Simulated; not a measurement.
# PdMn3N, a composed functional: a self-consistent calculation at fixed positions

Program: an electronic-structure code (development build), plane waves with its own PAW datasets. The cell is a known structure type with other elements put in, at an estimated volume. It was generated, and needn't be a real material.

## Input

Lengths are in Å, energies in eV and positions fractional. Keys for the starting density, mixing and convergence are left out.

```yaml
crystal:
  lattice:
    - [3.939965, 0.0, 0.0]
    - [0.0, 3.939965, 0.0]
    - [0.0, 0.0, 3.939965]
  atoms:
    - { symbol: Pd, position: [0.0, 0.0, 0.0], spin: 1.0 }
    - { symbol: Mn, position: [0.0, 0.5, 0.5], spin: -4.5 }
    - { symbol: Mn, position: [0.5, 0.0, 0.5], spin: 4.5 }
    - { symbol: Mn, position: [0.5, 0.5, 0.0], spin: -4.5 }
    - { symbol: "N", position: [0.5, 0.5, 0.5], spin: 0.0 }
kpoints:
  mp_grid: { grid: [5, 5, 5], shift: [0, 0, 0] }
magnetization:
  spin_polarized: true
scf:
  occupations: { method: gaussian, width: 0.0827 }
hamiltonian:
  pseudopotentials: { kind: paw }
  xc:
    exchange: pbe
    correlation: pbe
    exx: { coeff: 0.335, omega: 0.168 }
basis:
  ecutwfc: 420
```

## Result

- Free energy: -19056.4223 eV per cell, -3811.2845 eV per atom (its zero depends on the PAW datasets)
- Energy extrapolated to zero smearing: -19056.4201 eV per cell
- Valence electrons: 68
- k-points at the start of the run: 18
- Spin: collinear
- Total spin moment of the cell: about -4.3 μB

Electrons near each atom are the smooth valence density's integral over a sphere (radii in Å: Pd 1.40, Mn 1.40, N 1.02). The spheres may overlap, only waves up to 11 Å⁻¹ are summed, and the values aren't ionic charges. The spin moments are the program's own, from other spheres that don't overlap.

| Atom | Electrons | Spin moment, μB |
|---|---|---|
| Pd 1 | 17.54 | -0.12 |
| Mn 2 | 14.73 | -3.64 |
| Mn 3 | 14.75 | 3.59 |
| Mn 4 | 14.73 | -3.64 |
| N 5 | 5.26 | 0.05 |

Long-wave Fourier components of the smooth valence density, as its integral over the cell times exp(-iG·r), in electrons:

| h k l | d, Å | Re | Im |
|---|---|---|---|
| 0 0 1 | 3.940 | -1.94 | 0.00 |
| 0 1 0 | 3.940 | -1.88 | 0.00 |
| 1 0 0 | 3.940 | -1.94 | 0.00 |
| 0 1 1 | 2.786 | 4.36 | 0.00 |
| 0 1 -1 | 2.786 | 4.36 | 0.00 |
| 1 0 1 | 2.786 | 4.34 | 0.00 |
| 1 0 -1 | 2.786 | 4.34 | 0.00 |
| 1 1 0 | 2.786 | 4.36 | 0.00 |
| 1 -1 0 | 2.786 | 4.36 | 0.00 |
| 1 1 1 | 2.275 | 31.6 | 0.00 |
| 1 1 -1 | 2.275 | 31.6 | 0.00 |
| 1 -1 1 | 2.275 | 31.6 | 0.00 |
| 1 -1 -1 | 2.275 | 31.6 | 0.00 |
| 0 0 2 | 1.970 | 31.6 | 0.00 |

This state isn't known to be the ground state.
